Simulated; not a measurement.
# Sr7F16, r2SCAN: a self-consistent calculation at fixed positions

Program: an electronic-structure code (development build), plane waves with its own PAW datasets. The cell is a crystal's, with a point defect. It was generated, and needn't be a real material.

## Input

Lengths are in Å, energies in eV and positions fractional. Keys for the starting density, mixing and convergence are left out.

```yaml
crystal:
  lattice:
    - [0.0, 5.7732232, 5.7732232]
    - [5.7732232, 0.0, 5.7732232]
    - [5.7732232, 5.7732232, 0.0]
  atoms:
    - { symbol: Sr, position: [0.0, 0.0, 0.5] }
    - { symbol: Sr, position: [0.0, 0.5, 0.0] }
    - { symbol: Sr, position: [0.0, 0.5, 0.5] }
    - { symbol: Sr, position: [0.5, 0.0, 0.0] }
    - { symbol: Sr, position: [0.5, 0.0, 0.5] }
    - { symbol: Sr, position: [0.5, 0.5, 0.0] }
    - { symbol: Sr, position: [0.5, 0.5, 0.5] }
    - { symbol: F, position: [0.128393001, 0.128393001, 0.128393001], spin: 0.125 }
    - { symbol: F, position: [0.128393001, 0.128393001, 0.614820997], spin: 0.125 }
    - { symbol: F, position: [0.128393001, 0.614820997, 0.128393001], spin: 0.125 }
    - { symbol: F, position: [0.125, 0.625, 0.625] }
    - { symbol: F, position: [0.614820997, 0.128393001, 0.128393001], spin: 0.125 }
    - { symbol: F, position: [0.625, 0.125, 0.625] }
    - { symbol: F, position: [0.625, 0.625, 0.125] }
    - { symbol: F, position: [0.625, 0.625, 0.625] }
    - { symbol: F, position: [0.375, 0.375, 0.375] }
    - { symbol: F, position: [0.375, 0.375, 0.875] }
    - { symbol: F, position: [0.375, 0.875, 0.375] }
    - { symbol: F, position: [0.385179003, 0.871606999, 0.871606999], spin: 0.125 }
    - { symbol: F, position: [0.875, 0.375, 0.375] }
    - { symbol: F, position: [0.871606999, 0.385179003, 0.871606999], spin: 0.125 }
    - { symbol: F, position: [0.871606999, 0.871606999, 0.385179003], spin: 0.125 }
    - { symbol: F, position: [0.871606999, 0.871606999, 0.871606999], spin: 0.125 }
kpoints:
  mp_grid: { grid: [3, 3, 3], shift: [0.0, 0.0, 0.0] }
magnetization:
  spin_polarized: true
scf:
  occupations: { method: gaussian, width: 0.0235 }
hamiltonian:
  pseudopotentials: { kind: paw }
  xc: r2scan
basis:
  ecutwfc: 500
total_charge: -1
```

## Result

- Free energy: -37880.1728 eV per cell, -1646.9640 eV per atom (its zero depends on the PAW datasets)
- Energy extrapolated to zero smearing: -37880.1711 eV per cell
- Valence electrons: 183
- k-points at the start of the run: 4
- Spin: collinear
- Total spin moment of the cell: about 1.0 μB

Electrons near each atom are the smooth valence density's integral over a sphere (radii in Å: Sr 1.40, F 0.96). The spheres may overlap, only waves up to 11 Å⁻¹ are summed, and the values aren't ionic charges. The spin moments are the program's own, from other spheres that don't overlap.

| Atom | Electrons | Spin moment, μB |
|---|---|---|
| Sr 1 | 8.07 | 0.00 |
| Sr 2 | 8.07 | 0.00 |
| Sr 3 | 8.07 | 0.00 |
| Sr 4 | 8.07 | 0.00 |
| Sr 5 | 8.07 | 0.00 |
| Sr 6 | 8.07 | 0.00 |
| Sr 7 | 8.06 | 0.00 |
| F 8 | 6.70 | 0.12 |
| F 9 | 6.70 | 0.12 |
| F 10 | 6.70 | 0.12 |
| F 11 | 6.76 | 0.01 |
| F 12 | 6.70 | 0.12 |
| F 13 | 6.76 | 0.01 |
| F 14 | 6.76 | 0.01 |
| F 15 | 6.76 | 0.01 |
| F 16 | 6.76 | 0.01 |
| F 17 | 6.76 | 0.01 |
| F 18 | 6.76 | 0.01 |
| F 19 | 6.70 | 0.12 |
| F 20 | 6.76 | 0.01 |
| F 21 | 6.70 | 0.12 |
| F 22 | 6.70 | 0.12 |
| F 23 | 6.70 | 0.12 |

Long-wave Fourier components of the smooth valence density, as its integral over the cell times exp(-iG·r), in electrons:

| h k l | d, Å | Re | Im |
|---|---|---|---|
| 0 1 0 | 6.666 | -9.16 | 0.00 |
| 1 0 0 | 6.666 | -9.16 | 0.00 |
| 0 0 1 | 6.666 | -9.16 | 0.00 |
| 1 1 1 | 6.666 | -9.16 | 0.00 |
| 0 1 1 | 5.773 | -9.82 | 0.00 |
| 1 0 1 | 5.773 | -9.82 | 0.00 |
| 1 1 0 | 5.773 | -9.82 | 0.00 |
| 0 1 -1 | 4.082 | -6.09 | 0.00 |
| 1 0 -1 | 4.082 | -6.09 | 0.00 |
| 1 1 2 | 4.082 | -6.09 | 0.00 |
| 1 2 1 | 4.082 | -6.09 | 0.00 |
| 1 -1 0 | 4.082 | -6.09 | 0.00 |
| 2 1 1 | 4.082 | -6.09 | 0.00 |
| 0 1 2 | 3.481 | -5.66 | 0.00 |

This state isn't known to be the ground state.
